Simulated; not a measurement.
# PdHgCl6Cs2, r2SCAN: a self-consistent calculation at fixed positions

Program: an electronic-structure code (development build), plane waves with its own PAW datasets. The cell is strained, with displaced atoms. It was generated, and needn't be a real material.

## Input

Lengths are in Å, energies in eV and positions fractional. Keys for the starting density, mixing and convergence are left out.

```yaml
crystal:
  lattice:
    - [-0.022352, 7.418961, 0.034495]
    - [7.436639, -0.022352, 0.009648]
    - [3.700085, 3.673069, -5.402504]
  atoms:
    - { symbol: Pd, position: [0.987163, 0.017907, 0.99083] }
    - { symbol: Hg, position: [0.493165, 0.501154, 0.966595] }
    - { symbol: Cl, position: [0.23538, 0.258475, 0.466372] }
    - { symbol: Cl, position: [0.743288, 0.691576, 0.61493] }
    - { symbol: Cs, position: [0.732405, 0.24739, 0.504968] }
    - { symbol: Cs, position: [0.270223, 0.70606, 0.533133] }
    - { symbol: Cl, position: [0.199989, 0.176943, 0.016498] }
    - { symbol: Cl, position: [0.21984, 0.74938, 0.994323] }
    - { symbol: Cl, position: [0.825623, 0.785008, 0.984483] }
    - { symbol: Cl, position: [0.79991, 0.194828, 0.018088] }
kpoints:
  mp_grid: { grid: [3, 3, 4], shift: [0.0, 0.5, 0.0] }
magnetization:
  spin_polarized: false
scf:
  occupations: { method: fermi_dirac }
  lower_state_search: "off"
hamiltonian:
  pseudopotentials: { kind: paw }
  xc: r2scan
basis:
  ecutwfc: 500
```

## Result

- Free energy: -38696.5597 eV per cell, -3869.6560 eV per atom (its zero depends on the PAW datasets)
- Energy extrapolated to zero smearing: -38696.5596 eV per cell
- Valence electrons: 98
- k-points at the start of the run: 19
- Spin: not polarised

Electrons near each atom are the smooth valence density's integral over a sphere (radii in Å: Pd 1.40, Hg 1.40, Cl 1.28, Cs 1.40). The spheres may overlap, only waves up to 11 Å⁻¹ are summed, and the values aren't ionic charges.

| Atom | Electrons |
|---|---|
| Pd 1 | 18.17 |
| Hg 2 | 18.83 |
| Cl 3 | 6.16 |
| Cl 4 | 6.63 |
| Cs 5 | 6.67 |
| Cs 6 | 6.67 |
| Cl 7 | 6.42 |
| Cl 8 | 6.22 |
| Cl 9 | 6.39 |
| Cl 10 | 6.71 |

Long-wave Fourier components of the smooth valence density, as its integral over the cell times exp(-iG·r), in electrons:

| h k l | d, Å | Re | Im |
|---|---|---|---|
| 1 0 0 | 6.151 | 4.77 | -0.09 |
| 0 1 0 | 6.141 | 0.20 | -1.46 |
| 0 1 1 | 6.126 | 0.28 | -3.42 |
| 1 0 1 | 6.097 | 3.30 | -2.08 |
| 0 0 1 | 5.424 | 32.8 | 7.93 |
| 1 -1 0 | 5.268 | 32.2 | 4.83 |
| 1 1 1 | 5.236 | 32.4 | 4.43 |
| 1 -1 -1 | 3.788 | 27.8 | -2.27 |
| 1 1 0 | 3.783 | 29.9 | 0.04 |
| 1 -1 1 | 3.770 | 29.4 | 7.57 |
| 1 1 2 | 3.752 | 29.3 | 8.51 |
| 0 2 1 | 3.718 | 28.7 | -1.91 |
| 2 0 1 | 3.709 | 28.0 | 7.44 |
| 1 0 -1 | 3.263 | 7.63 | 3.37 |

This state isn't known to be the ground state.
